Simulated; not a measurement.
# Au8K4, r2SCAN: a self-consistent calculation at fixed positions

Program: an electronic-structure code (development build), plane waves with its own PAW datasets. The cell matches entry 2018869 of the Crystallography Open Database, at 1.004 times its volume per atom.

## Input

Lengths are in Å, energies in eV and positions fractional. Keys for the starting density, mixing and convergence are left out.

```yaml
crystal:
  lattice:
    - [5.63142181, 0.0, 0.0]
    - [-2.8157109, 4.8769535, 0.0]
    - [0.0, 0.0, 9.8056644]
  atoms:
    - { symbol: Au, position: [0.167, 0.334, 0.25] }
    - { symbol: Au, position: [0.833, 0.167, 0.75] }
    - { symbol: Au, position: [0.666, 0.833, 0.25] }
    - { symbol: Au, position: [0.833, 0.666, 0.75] }
    - { symbol: Au, position: [0.167, 0.833, 0.25] }
    - { symbol: Au, position: [0.334, 0.167, 0.75] }
    - { symbol: Au, position: [0.0, 0.0, 0.0] }
    - { symbol: Au, position: [0.0, 0.0, 0.5] }
    - { symbol: K, position: [0.3333, 0.6667, 0.939] }
    - { symbol: K, position: [0.6666, 0.3333, 0.439] }
    - { symbol: K, position: [0.3333, 0.6667, 0.561] }
    - { symbol: K, position: [0.6667, 0.3334, 0.061] }
kpoints:
  mp_grid: { grid: [4, 4, 2], shift: [0.0, 0.0, 0.5] }
magnetization:
  spin_polarized: false
scf:
  occupations: { method: fermi_dirac }
  lower_state_search: "off"
hamiltonian:
  pseudopotentials: { kind: paw }
  xc: r2scan
basis:
  ecutwfc: 500
```

## Result

- Free energy: -111482.2252 eV per cell, -9290.1854 eV per atom (its zero depends on the PAW datasets)
- Energy extrapolated to zero smearing: -111482.1832 eV per cell
- Valence electrons: 188
- k-points at the start of the run: 10
- Spin: not polarised

Electrons near each atom are the smooth valence density's integral over a sphere (radii in Å: Au 1.40, K 1.40). The spheres may overlap, only waves up to 11 Å⁻¹ are summed, and the values aren't ionic charges.

| Atom | Electrons |
|---|---|
| Au 1 | 17.86 |
| Au 2 | 17.86 |
| Au 3 | 17.86 |
| Au 4 | 17.86 |
| Au 5 | 17.86 |
| Au 6 | 17.86 |
| Au 7 | 17.84 |
| Au 8 | 17.84 |
| K 9 | 7.90 |
| K 10 | 7.90 |
| K 11 | 7.90 |
| K 12 | 7.90 |

Long-wave Fourier components of the smooth valence density, as its integral over the cell times exp(-iG·r), in electrons:

| h k l | d, Å | Re | Im |
|---|---|---|---|
| 0 0 2 | 4.903 | -43.0 | 0.00 |
| 1 -1 0 | 4.877 | 33.0 | 0.00 |
| 1 0 0 | 4.877 | 33.0 | 0.00 |
| 0 1 0 | 4.877 | 33.0 | 0.00 |
| 1 -1 1 | 4.367 | 17.7 | 0.00 |
| 1 -1 -1 | 4.367 | -17.7 | 0.00 |
| 1 0 1 | 4.367 | -17.7 | 0.00 |
| 1 0 -1 | 4.367 | 17.7 | 0.00 |
| 0 1 1 | 4.367 | 17.7 | 0.00 |
| 0 1 -1 | 4.367 | -17.7 | 0.00 |
| 1 -1 2 | 3.458 | 5.33 | 0.00 |
| 1 -1 -2 | 3.458 | 5.33 | 0.00 |
| 1 0 2 | 3.458 | 5.34 | 0.00 |
| 1 0 -2 | 3.458 | 5.33 | 0.00 |

This state isn't known to be the ground state.
